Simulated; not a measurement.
# Pd2Au2, a composed functional: a self-consistent calculation at fixed positions

Program: an electronic-structure code (development build), plane waves with its own PAW datasets. The cell is a known structure type with other elements put in, at an estimated volume. It was generated, and needn't be a real material.

## Input

Lengths are in Å, energies in eV and positions fractional. Keys for the starting density, mixing and convergence are left out.

```yaml
crystal:
  lattice:
    - [3.62499079, 0.0, 0.0]
    - [0.0, 3.62499079, 0.0]
    - [0.0, 0.0, 5.30679353]
  atoms:
    - { symbol: Pd, position: [0.0, 0.0, 0.0] }
    - { symbol: Pd, position: [0.5, 0.5, 0.0] }
    - { symbol: Au, position: [0.0, 0.5, 0.26561] }
    - { symbol: Au, position: [0.5, 0.0, 0.73439] }
kpoints:
  mp_grid: { grid: [5, 5, 4], shift: [0.0, 0.0, 0.5] }
magnetization:
  spin_polarized: false
scf:
  occupations: { method: fermi_dirac }
  lower_state_search: "off"
hamiltonian:
  pseudopotentials: { kind: paw }
  xc: { exchange: rpw86, correlation: lyp }
basis:
  ecutwfc: 420
```

## Result

- Free energy: -40448.1224 eV per cell, -10112.0306 eV per atom (its zero depends on the PAW datasets)
- Energy extrapolated to zero smearing: -40448.0617 eV per cell
- Valence electrons: 74
- k-points at the start of the run: 12
- Spin: not polarised

Electrons near each atom are the smooth valence density's integral over a sphere (radii in Å: Pd 1.40, Au 1.40). The spheres may overlap, only waves up to 11 Å⁻¹ are summed, and the values aren't ionic charges.

| Atom | Electrons |
|---|---|
| Pd 1 | 18.45 |
| Pd 2 | 18.45 |
| Au 3 | 18.51 |
| Au 4 | 18.51 |

Long-wave Fourier components of the smooth valence density, as its integral over the cell times exp(-iG·r), in electrons:

| h k l | d, Å | Re | Im |
|---|---|---|---|
| 0 0 1 | 5.307 | 27.8 | 0.00 |
| 0 1 1 | 2.993 | 0.00 | 23.3 |
| 0 1 -1 | 2.993 | 0.00 | -23.3 |
| 1 0 1 | 2.993 | 0.00 | -23.3 |
| 1 0 -1 | 2.993 | 0.00 | 23.3 |
| 0 0 2 | 2.653 | 0.54 | 0.00 |
| 1 1 0 | 2.563 | 0.30 | 0.00 |
| 1 -1 0 | 2.563 | 0.30 | 0.00 |
| 1 1 1 | 2.308 | 19.7 | 0.00 |
| 1 1 -1 | 2.308 | 19.7 | 0.00 |
| 1 -1 1 | 2.308 | 19.7 | 0.00 |
| 1 -1 -1 | 2.308 | 19.7 | 0.00 |
| 0 1 2 | 2.141 | 0.00 | -2.92 |
| 0 1 -2 | 2.141 | 0.00 | 2.92 |

This state isn't known to be the ground state.
